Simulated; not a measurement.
# IrAg2Ge2, PBE: a self-consistent calculation at fixed positions

Program: an electronic-structure code (development build), plane waves with its own PAW datasets. The cell is a known structure type with other elements put in, at an estimated volume. It was generated, and needn't be a real material.

## Input

Lengths are in Å, energies in eV and positions fractional. Keys for the starting density, mixing and convergence are left out.

```yaml
crystal:
  lattice:
    - [0.0, 4.033067, 0.0]
    - [4.033067, 0.0, 0.0]
    - [2.016534, 2.016534, -5.085379]
  atoms:
    - { symbol: Ir, position: [0.0, 0.0, 0.0] }
    - { symbol: Ag, position: [0.75, 0.25, 0.5] }
    - { symbol: Ag, position: [0.25, 0.75, 0.5] }
    - { symbol: Ge, position: [0.378, 0.378, 0.244] }
    - { symbol: Ge, position: [0.622, 0.622, 0.756] }
kpoints:
  mp_grid: { grid: [5, 5, 4], shift: [0.0, 0.0, 0.0] }
magnetization:
  spin_polarized: false
scf:
  occupations: { method: fermi_dirac }
  lower_state_search: "off"
hamiltonian:
  pseudopotentials: { kind: paw }
  xc: pbe
basis:
  ecutwfc: 420
```

## Result

- Free energy: -35701.5013 eV per cell, -7140.3003 eV per atom (its zero depends on the PAW datasets)
- Energy extrapolated to zero smearing: -35701.4474 eV per cell
- Valence electrons: 83
- k-points at the start of the run: 33
- Spin: not polarised

Electrons near each atom are the smooth valence density's integral over a sphere (radii in Å: Ir 1.40, Ag 1.40, Ge 1.40). The spheres may overlap, only waves up to 11 Å⁻¹ are summed, and the values aren't ionic charges.

| Atom | Electrons |
|---|---|
| Ir 1 | 15.56 |
| Ag 2 | 18.53 |
| Ag 3 | 18.53 |
| Ge 4 | 13.30 |
| Ge 5 | 13.30 |

Long-wave Fourier components of the smooth valence density, as its integral over the cell times exp(-iG·r), in electrons:

| h k l | d, Å | Re | Im |
|---|---|---|---|
| 0 0 1 | 5.085 | -17.5 | 0.00 |
| 0 1 0 | 3.749 | -3.56 | 0.00 |
| 1 0 0 | 3.749 | -3.56 | 0.00 |
| 0 1 1 | 3.749 | -3.56 | 0.00 |
| 1 0 1 | 3.749 | -3.56 | 0.00 |
| 1 1 1 | 2.852 | 3.94 | 0.00 |
| 1 -1 0 | 2.852 | 3.94 | 0.00 |
| 0 1 2 | 2.595 | 20.2 | 0.00 |
| 0 1 -1 | 2.595 | 20.2 | 0.00 |
| 1 0 2 | 2.595 | 20.2 | 0.00 |
| 1 0 -1 | 2.595 | 20.2 | 0.00 |
| 0 0 2 | 2.543 | 12.9 | 0.00 |
| 1 1 0 | 2.487 | 30.1 | 0.00 |
| 1 1 2 | 2.487 | 30.1 | 0.00 |

This state isn't known to be the ground state.
